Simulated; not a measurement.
# Tb2O4, r2SCAN: a self-consistent calculation at fixed positions

Program: an electronic-structure code (development build), plane waves with its own PAW datasets. The cell is a known structure type with other elements put in, at an estimated volume. It was generated, and needn't be a real material.

## Input

Lengths are in Å, energies in eV and positions fractional. Keys for the starting density, mixing and convergence are left out.

```yaml
crystal:
  lattice:
    - [2.5304786, 2.5304786, 0.0]
    - [-2.5304786, 2.5304786, 0.0]
    - [0.0, 0.0, 5.06095719]
  atoms:
    - { symbol: Tb, position: [0.0, 0.0, 0.0], spin: 7.0 }
    - { symbol: Tb, position: [0.5, 0.5, 0.5], spin: -7.0 }
    - { symbol: O, position: [0.5, 0.0, 0.25] }
    - { symbol: O, position: [0.0, 0.5, 0.75] }
    - { symbol: O, position: [0.5, 0.0, 0.75] }
    - { symbol: O, position: [0.0, 0.5, 0.25] }
kpoints:
  mp_grid: { grid: [5, 5, 4], shift: [0.0, 0.0, 0.5] }
magnetization:
  spin_polarized: true
scf:
  occupations: { method: fermi_dirac }
hamiltonian:
  pseudopotentials: { kind: paw }
  xc: r2scan
basis:
  ecutwfc: 500
```

## Result

- Free energy: -22197.3720 eV per cell, -3699.5620 eV per atom (its zero depends on the PAW datasets)
- Energy extrapolated to zero smearing: -22197.3706 eV per cell
- Valence electrons: 62
- k-points at the start of the run: 12
- Spin: collinear
- Total spin moment of the cell: about 0.0 μB

Electrons near each atom are the smooth valence density's integral over a sphere (radii in Å: Tb 1.40, O 0.95). The spheres may overlap, only waves up to 11 Å⁻¹ are summed, and the values aren't ionic charges. The spin moments are the program's own, from other spheres that don't overlap.

| Atom | Electrons | Spin moment, μB |
|---|---|---|
| Tb 1 | 17.14 | 6.42 |
| Tb 2 | 17.15 | -6.42 |
| O 3 | 5.85 | 0.00 |
| O 4 | 5.85 | 0.00 |
| O 5 | 5.85 | 0.00 |
| O 6 | 5.85 | 0.00 |

Long-wave Fourier components of the smooth valence density, as its integral over the cell times exp(-iG·r), in electrons:

| h k l | d, Å | Re | Im |
|---|---|---|---|
| 0 1 1 | 2.922 | 22.3 | 0.00 |
| 0 1 -1 | 2.922 | 22.3 | 0.00 |
| 1 0 1 | 2.922 | 22.3 | 0.00 |
| 1 0 -1 | 2.922 | 22.3 | 0.00 |
| 1 1 0 | 2.530 | 3.47 | 0.00 |
| 1 -1 0 | 2.530 | 3.47 | 0.00 |
| 0 0 2 | 2.530 | 3.47 | 0.00 |
| 0 2 0 | 1.789 | 22.9 | 0.00 |
| 2 0 0 | 1.789 | 22.9 | 0.00 |
| 1 1 2 | 1.789 | 22.9 | 0.00 |
| 1 1 -2 | 1.789 | 22.9 | 0.00 |
| 1 -1 2 | 1.789 | 22.9 | 0.00 |
| 1 -1 -2 | 1.789 | 22.9 | 0.00 |
| 1 2 1 | 1.526 | 9.26 | 0.00 |

This state isn't known to be the ground state. An open f shell has many self-consistent states, and a run often ends in a higher one.
